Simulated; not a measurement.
# YbGe2Ni2, PBE: a self-consistent calculation at fixed positions

Program: an electronic-structure code (development build), plane waves with its own PAW datasets. The cell is a known structure type with other elements put in, at an estimated volume. It was generated, and needn't be a real material.

## Input

Lengths are in Å, energies in eV and positions fractional. Keys for the starting density, mixing and convergence are left out.

```yaml
crystal:
  lattice:
    - [2.05808477, 3.56470792, 0.0]
    - [-2.05808477, 3.56470792, 0.0]
    - [0.0, 0.0, 6.96272023]
  atoms:
    - { symbol: Yb, position: [0.0, 0.0, 0.0] }
    - { symbol: Ge, position: [0.33333, 0.33334, 0.2585] }
    - { symbol: Ge, position: [0.66667, 0.66666, 0.7415] }
    - { symbol: Ni, position: [0.33333, 0.33334, 0.6323] }
    - { symbol: Ni, position: [0.66667, 0.66666, 0.3677] }
kpoints:
  mp_grid: { grid: [5, 5, 3], shift: [0.0, 0.0, 0.0] }
magnetization:
  spin_polarized: false
scf:
  occupations: { method: fermi_dirac, width: 0.0152 }
hamiltonian:
  pseudopotentials: { kind: paw }
  xc: pbe
basis:
  ecutwfc: 420
```

## Result

- Free energy: -34065.6027 eV per cell, -6813.1205 eV per atom (its zero depends on the PAW datasets)
- Energy extrapolated to zero smearing: -34065.6004 eV per cell
- Valence electrons: 88
- k-points at the start of the run: 12
- Spin: not polarised

Electrons near each atom are the smooth valence density's integral over a sphere (radii in Å: Yb 1.40, Ge 1.40, Ni 1.38). The spheres may overlap, only waves up to 11 Å⁻¹ are summed, and the values aren't ionic charges.

| Atom | Electrons |
|---|---|
| Yb 1 | 21.98 |
| Ge 2 | 13.00 |
| Ge 3 | 13.00 |
| Ni 4 | 17.43 |
| Ni 5 | 17.43 |

Long-wave Fourier components of the smooth valence density, as the integral over the cell of the density times exp(-iG·r), in electrons:

| h k l | d, Å | Re | Im |
|---|---|---|---|
| 0 0 1 | 6.963 | -2.32 | 0.00 |
| 0 1 0 | 3.565 | -7.22 | 0.00 |
| 1 0 0 | 3.565 | -7.22 | 0.00 |
| 1 1 0 | 3.565 | -7.22 | 0.00 |
| 0 0 2 | 3.481 | -5.68 | 0.00 |
| 0 1 1 | 3.173 | 27.4 | 0.00 |
| 0 1 -1 | 3.173 | 26.1 | 0.00 |
| 1 0 1 | 3.173 | 27.4 | 0.00 |
| 1 0 -1 | 3.173 | 26.1 | 0.00 |
| 1 1 1 | 3.173 | 26.1 | 0.00 |
| 1 1 -1 | 3.173 | 27.4 | 0.00 |
| 0 1 2 | 2.491 | 4.66 | 0.00 |
| 0 1 -2 | 2.491 | 43.8 | 0.00 |
| 1 0 2 | 2.491 | 4.66 | 0.00 |

This state isn't known to be the ground state. Spin polarisation was switched off, and a magnetic state may lie much lower.
